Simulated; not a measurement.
# TeNi3O6, revPBE: a self-consistent calculation at fixed positions

Program: an electronic-structure code (development build), plane waves with its own PAW datasets. The cell is a slab in vacuum. It was generated, and needn't be a real material.

## Input

Lengths are in Å, energies in eV and positions fractional. Keys for the starting density, mixing and convergence are left out.

```yaml
crystal:
  lattice:
    - [5.131219, 0.0, 0.0]
    - [2.49226, 8.704882, 0.0]
    - [0.0, 0.0, 10.513107]
  atoms:
    - { symbol: Te, position: [0.473596, 0.753264, 0.190112] }
    - { symbol: Ni, position: [0.274897, 0.152368, 0.209061], spin: 2.0 }
    - { symbol: Ni, position: [0.094563, 0.477999, 0.090483], spin: 2.0 }
    - { symbol: Ni, position: [0.918026, 0.87265, 0.082906], spin: 2.0 }
    - { symbol: O, position: [0.708371, 0.551001, 0.154829] }
    - { symbol: O, position: [0.61814, 0.806715, 0.023988] }
    - { symbol: O, position: [0.235692, 0.675763, 0.070877] }
    - { symbol: O, position: [0.21503, 0.943969, 0.183957] }
    - { symbol: O, position: [0.650271, 0.089088, 0.115222] }
    - { symbol: O, position: [0.037961, 0.270371, 0.028307] }
kpoints:
  mp_grid: { grid: [4, 2, 1], shift: [0.0, 0.5, 0.0] }
magnetization:
  spin_polarized: true
scf:
  occupations: { method: fermi_dirac }
hamiltonian:
  pseudopotentials: { kind: paw }
  xc: revpbe
basis:
  ecutwfc: 420
```

## Result

- Free energy: -27913.6801 eV per cell, -2791.3680 eV per atom (its zero depends on the PAW datasets)
- Energy extrapolated to zero smearing: -27913.5580 eV per cell
- Valence electrons: 106
- k-points at the start of the run: 4
- Spin: collinear
- Total spin moment of the cell: about 5.9 μB

Electrons near each atom are the smooth valence density's integral over a sphere (radii in Å: Te 1.40, Ni 1.38, O 0.95). The spheres may overlap, only waves up to 11 Å⁻¹ are summed, and the values aren't ionic charges. The spin moments are the program's own, from other spheres that don't overlap.

| Atom | Electrons | Spin moment, μB |
|---|---|---|
| Te 1 | 14.74 | 0.01 |
| Ni 2 | 17.00 | 1.31 |
| Ni 3 | 17.07 | 1.40 |
| Ni 4 | 17.52 | 0.41 |
| O 5 | 5.60 | 0.34 |
| O 6 | 5.55 | 0.20 |
| O 7 | 5.60 | 0.05 |
| O 8 | 5.73 | 0.11 |
| O 9 | 5.33 | 0.74 |
| O 10 | 5.26 | 0.96 |

Long-wave Fourier components of the smooth valence density, as its integral over the cell times exp(-iG·r), in electrons:

| h k l | d, Å | Re | Im |
|---|---|---|---|
| 0 0 1 | 10.513 | 67.0 | -67.3 |
| 0 1 0 | 8.705 | 8.71 | 16.2 |
| 0 1 1 | 6.705 | 8.16 | 4.75 |
| 0 1 -1 | 6.705 | -7.29 | 23.0 |
| 0 0 2 | 5.257 | 0.28 | -67.5 |
| 1 0 0 | 4.933 | 10.4 | -17.2 |
| 1 1 0 | 4.910 | -22.4 | -6.47 |
| 0 1 2 | 4.500 | 2.70 | 5.68 |
| 0 1 -2 | 4.500 | -23.2 | 9.40 |
| 1 0 1 | 4.466 | -0.46 | -2.43 |
| 1 0 -1 | 4.466 | 33.4 | -4.90 |
| 1 1 1 | 4.449 | -24.5 | 21.2 |
| 1 1 -1 | 4.449 | -1.52 | -7.24 |
| 0 2 0 | 4.352 | -4.18 | 1.62 |

This state isn't known to be the ground state.
